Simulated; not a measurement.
# Ru2Sc2, PBE with spin-orbit coupling: a self-consistent calculation at fixed positions

Program: an electronic-structure code (development build), plane waves with its own PAW datasets. The cell is a crystal's, with a point defect. It was generated, and needn't be a real material.

## Input

Lengths are in Å, energies in eV and positions fractional. Keys for the starting density, mixing and convergence are left out.

```yaml
crystal:
  lattice:
    - [6.676514, -0.006399, 0.059304]
    - [-0.0032, 3.188658, 0.003355]
    - [0.029652, 0.003355, 3.286688]
  atoms:
    - { symbol: Ru, position: [0.227369, 0.562142, 0.522345], spin: 2, spin_axis: [0.00902, 0.00102, 0.99996] }
    - { symbol: Sc, position: [0.746998, 0.525118, 0.574225] }
    - { symbol: Ru, position: [0.997772, 0.035615, 0.929951], spin: 2, spin_axis: [0.00902, 0.00102, 0.99996] }
    - { symbol: Sc, position: [0.505495, 0.044739, 0.00397] }
kpoints:
  mp_grid: { grid: [3, 6, 6], shift: [0.0, 0.0, 0.0] }
magnetization:
  noncollinear: true
  spin_orbit: true
scf:
  occupations: { method: fermi_dirac }
hamiltonian:
  pseudopotentials: { kind: paw_fr }
  xc: pbe
basis:
  ecutwfc: 420
```

## Result

- Free energy: -16031.1964 eV per cell, -4007.7991 eV per atom (its zero depends on the PAW datasets)
- Energy extrapolated to zero smearing: -16031.1171 eV per cell
- Valence electrons: 54
- k-points at the start of the run: 108
- Spin: spinor wavefunctions
- Total spin moment of the cell: about (-0.5, 0.0, 0.9) μB

Electrons near each atom are the smooth valence density's integral over a sphere (radii in Å: Ru 1.40, Sc 1.40). The spheres may overlap, only waves up to 11 Å⁻¹ are summed, and the values aren't ionic charges. The spin moments are the program's own, under a smooth weight round each atom that overlaps its neighbours', so an atom can show some of a neighbour's spin and they needn't add up to the total.

| Atom | Electrons | Spin moment (x, y, z), μB |
|---|---|---|
| Ru 1 | 14.98 | 0.01, 0.00, -0.02 |
| Sc 2 | 9.96 | -0.15, 0.00, 0.26 |
| Ru 3 | 15.08 | 0.01, 0.00, -0.02 |
| Sc 4 | 9.79 | -0.17, 0.00, 0.29 |

Long-wave Fourier components of the smooth valence density, as its integral over the cell times exp(-iG·r), in electrons:

| h k l | d, Å | Re | Im |
|---|---|---|---|
| 1 0 0 | 6.676 | 6.56 | -4.02 |
| 2 0 0 | 3.338 | 0.36 | -3.23 |
| 0 0 1 | 3.286 | -0.18 | 8.89 |
| 0 1 0 | 3.189 | 0.32 | 0.83 |
| 1 0 1 | 2.970 | -0.46 | 8.47 |
| 1 0 -1 | 2.928 | 2.67 | -0.31 |
| 1 -1 0 | 2.880 | -0.54 | 2.67 |
| 1 1 0 | 2.875 | 4.70 | 2.88 |
| 2 0 1 | 2.363 | 23.3 | 1.79 |
| 2 0 -1 | 2.321 | 22.4 | 2.26 |
| 2 -1 0 | 2.308 | 22.0 | 8.22 |
| 2 1 0 | 2.303 | 23.4 | -4.37 |
| 0 1 1 | 2.291 | 21.5 | -6.34 |
| 0 1 -1 | 2.286 | 21.6 | -5.86 |

This state isn't known to be the ground state.
